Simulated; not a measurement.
# Cr2As4H2, r2SCAN with spin-orbit coupling: a self-consistent calculation at fixed positions

Program: an electronic-structure code (development build), plane waves with its own PAW datasets. The cell is a known structure type with other elements put in, then strained and with its atoms displaced. It was generated, and needn't be a real material.

## Input

Lengths are in Å, energies in eV and positions fractional. Keys for the starting density, mixing and convergence are left out.

```yaml
crystal:
  lattice:
    - [6.057817, -0.067772, -0.035167]
    - [-0.059911, 5.390028, -0.05674]
    - [-0.021663, -0.039539, 3.816296]
  atoms:
    - { symbol: Cr, position: [0.993214, 0.273263, 0.022669], spin: 3, spin_axis: [-0.00568, -0.01036, 0.99993] }
    - { symbol: Cr, position: [0.488735, 0.751445, 0.471357], spin: 3, spin_axis: [-0.00568, -0.01036, 0.99993] }
    - { symbol: As, position: [0.357972, 0.467975, 0.010365] }
    - { symbol: As, position: [0.890685, 0.535333, 0.45685] }
    - { symbol: As, position: [0.672949, 0.997158, 0.000629] }
    - { symbol: As, position: [0.155737, 0.00061, 0.503602] }
    - { symbol: H, position: [0.525772, 0.208776, 0.034805] }
    - { symbol: H, position: [0.034796, 0.759381, 0.501084] }
kpoints:
  mp_grid: { grid: [3, 4, 5], shift: [0.0, 0.5, 0.0] }
magnetization:
  noncollinear: true
  spin_orbit: true
scf:
  occupations: { method: cold, width: 0.0295 }
hamiltonian:
  pseudopotentials: { kind: paw_fr }
  xc: r2scan
basis:
  ecutwfc: 500
```

## Result

- Free energy: -26239.6864 eV per cell, -3279.9608 eV per atom (its zero depends on the PAW datasets)
- Energy extrapolated to zero smearing: -26239.6864 eV per cell
- Valence electrons: 90
- k-points at the start of the run: 60
- Spin: spinor wavefunctions
- Total spin moment of the cell: about (0.0, -0.1, 5.5) μB

Electrons near each atom are the smooth valence density's integral over a sphere (radii in Å: Cr 1.40, As 1.40, H 0.66). The spheres may overlap, only waves up to 11 Å⁻¹ are summed, and the values aren't ionic charges. The spin moments are the program's own, under a smooth weight round each atom that overlaps its neighbours', so an atom can show some of a neighbour's spin and they needn't add up to the total.

| Atom | Electrons | Spin moment (x, y, z), μB |
|---|---|---|
| Cr 1 | 13.56 | -0.01, -0.03, 2.44 |
| Cr 2 | 13.31 | -0.02, -0.03, 2.75 |
| As 3 | 14.17 | 0.00, 0.00, -0.09 |
| As 4 | 14.36 | 0.00, 0.00, -0.01 |
| As 5 | 14.38 | 0.00, 0.00, -0.10 |
| As 6 | 14.28 | 0.00, 0.00, -0.04 |
| H 7 | 0.79 | 0.00, 0.00, -0.05 |
| H 8 | 0.89 | 0.00, 0.00, -0.02 |

Long-wave Fourier components of the smooth valence density, as its integral over the cell times exp(-iG·r), in electrons:

| h k l | d, Å | Re | Im |
|---|---|---|---|
| 1 0 0 | 6.056 | 3.18 | -1.58 |
| 0 1 0 | 5.388 | -0.80 | 0.57 |
| 1 -1 0 | 4.071 | -0.24 | 19.5 |
| 1 1 0 | 3.981 | -4.59 | -14.7 |
| 0 0 1 | 3.816 | 0.55 | -7.24 |
| 1 0 -1 | 3.246 | -8.59 | 5.87 |
| 1 0 1 | 3.211 | -5.67 | 3.66 |
| 0 1 -1 | 3.145 | -2.42 | -28.0 |
| 0 1 1 | 3.083 | -1.03 | -20.3 |
| 2 0 0 | 3.028 | 10.2 | 3.73 |
| 1 -1 1 | 2.795 | 3.62 | 31.5 |
| 1 1 -1 | 2.787 | 4.16 | 26.6 |
| 1 -1 -1 | 2.773 | 0.86 | 28.0 |
| 1 1 1 | 2.723 | -2.13 | 30.5 |

This state isn't known to be the ground state.
